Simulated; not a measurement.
# Na8Ru2O6, PBE: a self-consistent calculation at fixed positions

Program: an electronic-structure code (development build), plane waves with its own PAW datasets. The cell is a known structure type with other elements put in, then strained and with its atoms displaced. It was generated, and needn't be a real material.

## Input

Lengths are in Å, energies in eV and positions fractional. Keys for the starting density, mixing and convergence are left out.

```yaml
crystal:
  lattice:
    - [8.310522, -0.294945, -0.033671]
    - [-2.509388, 6.018531, -0.025579]
    - [0.083781, -2.954773, 5.085006]
  atoms:
    - { symbol: Na, position: [0.293483, 0.8142, 0.735873] }
    - { symbol: Na, position: [0.106117, 0.661943, 0.2016] }
    - { symbol: Na, position: [0.188473, 0.240292, 0.610402] }
    - { symbol: Ru, position: [0.001665, 0.996727, 0.00424] }
    - { symbol: O, position: [0.851826, 0.658681, 0.987815] }
    - { symbol: O, position: [0.542186, 0.925049, 0.57193] }
    - { symbol: O, position: [0.077936, 0.317237, 0.296512] }
    - { symbol: Na, position: [0.785677, 0.797063, 0.369593] }
    - { symbol: Na, position: [0.600573, 0.664114, 0.76324] }
    - { symbol: Na, position: [0.388369, 0.464309, 0.217064] }
    - { symbol: Na, position: [0.695675, 0.26912, 0.947251] }
    - { symbol: O, position: [0.363618, 0.677344, 0.992823] }
    - { symbol: O, position: [0.055768, 0.910147, 0.66441] }
    - { symbol: O, position: [0.577578, 0.340194, 0.329318] }
    - { symbol: Na, position: [0.887812, 0.467013, 0.546246] }
    - { symbol: Ru, position: [0.48213, 0.980617, 0.309359] }
kpoints:
  mp_grid: { grid: [3, 4, 4], shift: [0.0, 0.5, 0.0] }
magnetization:
  spin_polarized: false
scf:
  occupations: { method: fermi_dirac }
  lower_state_search: "off"
hamiltonian:
  pseudopotentials: { kind: paw }
  xc: pbe
basis:
  ecutwfc: 420
```

## Result

- Free energy: -27053.7639 eV per cell, -1690.8602 eV per atom (its zero depends on the PAW datasets)
- Energy extrapolated to zero smearing: -27053.6488 eV per cell
- Valence electrons: 140
- k-points at the start of the run: 24
- Spin: not polarised

Electrons near each atom are the smooth valence density's integral over a sphere (radii in Å: Na 1.40, Ru 1.40, O 0.95). The spheres may overlap, only waves up to 11 Å⁻¹ are summed, and the values aren't ionic charges.

| Atom | Electrons |
|---|---|
| Na 1 | 8.44 |
| Na 2 | 8.38 |
| Na 3 | 8.42 |
| Ru 4 | 15.69 |
| O 5 | 5.63 |
| O 6 | 5.67 |
| O 7 | 5.69 |
| Na 8 | 8.43 |
| Na 9 | 8.37 |
| Na 10 | 8.43 |
| Na 11 | 8.50 |
| O 12 | 5.70 |
| O 13 | 5.65 |
| O 14 | 5.57 |
| Na 15 | 8.42 |
| Ru 16 | 15.63 |

Long-wave Fourier components of the smooth valence density, as its integral over the cell times exp(-iG·r), in electrons:

| h k l | d, Å | Re | Im |
|---|---|---|---|
| 1 0 0 | 7.388 | -0.67 | -1.93 |
| 1 -1 0 | 5.559 | 0.26 | -2.49 |
| 0 1 -1 | 5.124 | 6.89 | 1.24 |
| 0 1 0 | 5.107 | 6.91 | 16.5 |
| 0 0 1 | 5.067 | -0.18 | -10.5 |
| 1 -1 1 | 4.802 | 11.2 | 4.47 |
| 1 0 -1 | 4.662 | 10.1 | -5.50 |
| 2 -1 0 | 3.983 | 34.9 | -8.32 |
| 1 0 1 | 3.820 | 6.79 | 6.58 |
| 1 1 -1 | 3.794 | 10.9 | -2.94 |
| 2 0 0 | 3.694 | 16.3 | -4.51 |
| 1 1 0 | 3.515 | 0.53 | -6.32 |
| 2 -1 1 | 3.424 | 24.9 | -6.13 |
| 2 0 -1 | 3.338 | -5.58 | 20.8 |

This state isn't known to be the ground state.
